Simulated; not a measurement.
# Cu2H4K2, PBE: a self-consistent calculation at fixed positions

Program: an electronic-structure code (development build), plane waves with its own PAW datasets. The cell is a known structure type with other elements put in, at an estimated volume. It was generated, and needn't be a real material.

## Input

Lengths are in Å, energies in eV and positions fractional. Keys for the starting density, mixing and convergence are left out.

```yaml
crystal:
  lattice:
    - [4.787346, 0.0, 0.0]
    - [0.0, 4.787346, 0.0]
    - [0.0, 0.0, 8.051309]
  atoms:
    - { symbol: Cu, position: [0.5, 0.5, 0.0] }
    - { symbol: Cu, position: [0.5, 0.5, 0.5] }
    - { symbol: H, position: [0.1219, 0.5, 0.5] }
    - { symbol: H, position: [0.5, 0.1219, 0.0] }
    - { symbol: H, position: [0.8781, 0.5, 0.5] }
    - { symbol: H, position: [0.5, 0.8781, 0.0] }
    - { symbol: K, position: [0.0, 0.0, 0.25] }
    - { symbol: K, position: [0.0, 0.0, 0.75] }
kpoints:
  mp_grid: { grid: [4, 4, 3], shift: [0.5, 0.5, 0.0] }
magnetization:
  spin_polarized: false
scf:
  occupations: { method: fermi_dirac, width: 0.0294 }
  lower_state_search: "off"
hamiltonian:
  pseudopotentials: { kind: paw }
  xc: pbe
basis:
  ecutwfc: 420
```

## Result

- Free energy: -16386.8825 eV per cell, -2048.3603 eV per atom (its zero depends on the PAW datasets)
- Energy extrapolated to zero smearing: -16386.8825 eV per cell
- Valence electrons: 60
- k-points at the start of the run: 6
- Spin: not polarised

Electrons near each atom are the smooth valence density's integral over a sphere (radii in Å: Cu 1.40, H 0.66, K 1.40). The spheres may overlap, only waves up to 11 Å⁻¹ are summed, and the values aren't ionic charges.

| Atom | Electrons |
|---|---|
| Cu 1 | 18.24 |
| Cu 2 | 18.24 |
| H 3 | 0.62 |
| H 4 | 0.62 |
| H 5 | 0.62 |
| H 6 | 0.62 |
| K 7 | 7.76 |
| K 8 | 7.76 |

Long-wave Fourier components of the smooth valence density, as its integral over the cell times exp(-iG·r), in electrons:

| h k l | d, Å | Re | Im |
|---|---|---|---|
| 0 1 0 | 4.787 | -21.1 | 0.00 |
| 1 0 0 | 4.787 | -21.1 | 0.00 |
| 0 1 1 | 4.115 | 2.93 | 0.00 |
| 0 1 -1 | 4.115 | 2.93 | 0.00 |
| 1 0 1 | 4.115 | -2.93 | 0.00 |
| 1 0 -1 | 4.115 | -2.93 | 0.00 |
| 0 0 2 | 4.026 | 23.5 | 0.00 |
| 1 1 0 | 3.385 | 39.6 | 0.00 |
| 1 -1 0 | 3.385 | 39.6 | 0.00 |
| 0 1 2 | 3.081 | -40.2 | 0.00 |
| 0 1 -2 | 3.081 | -40.2 | 0.00 |
| 1 0 2 | 3.081 | -40.2 | 0.00 |
| 1 0 -2 | 3.081 | -40.2 | 0.00 |
| 1 1 2 | 2.591 | 16.6 | 0.00 |

This state isn't known to be the ground state.
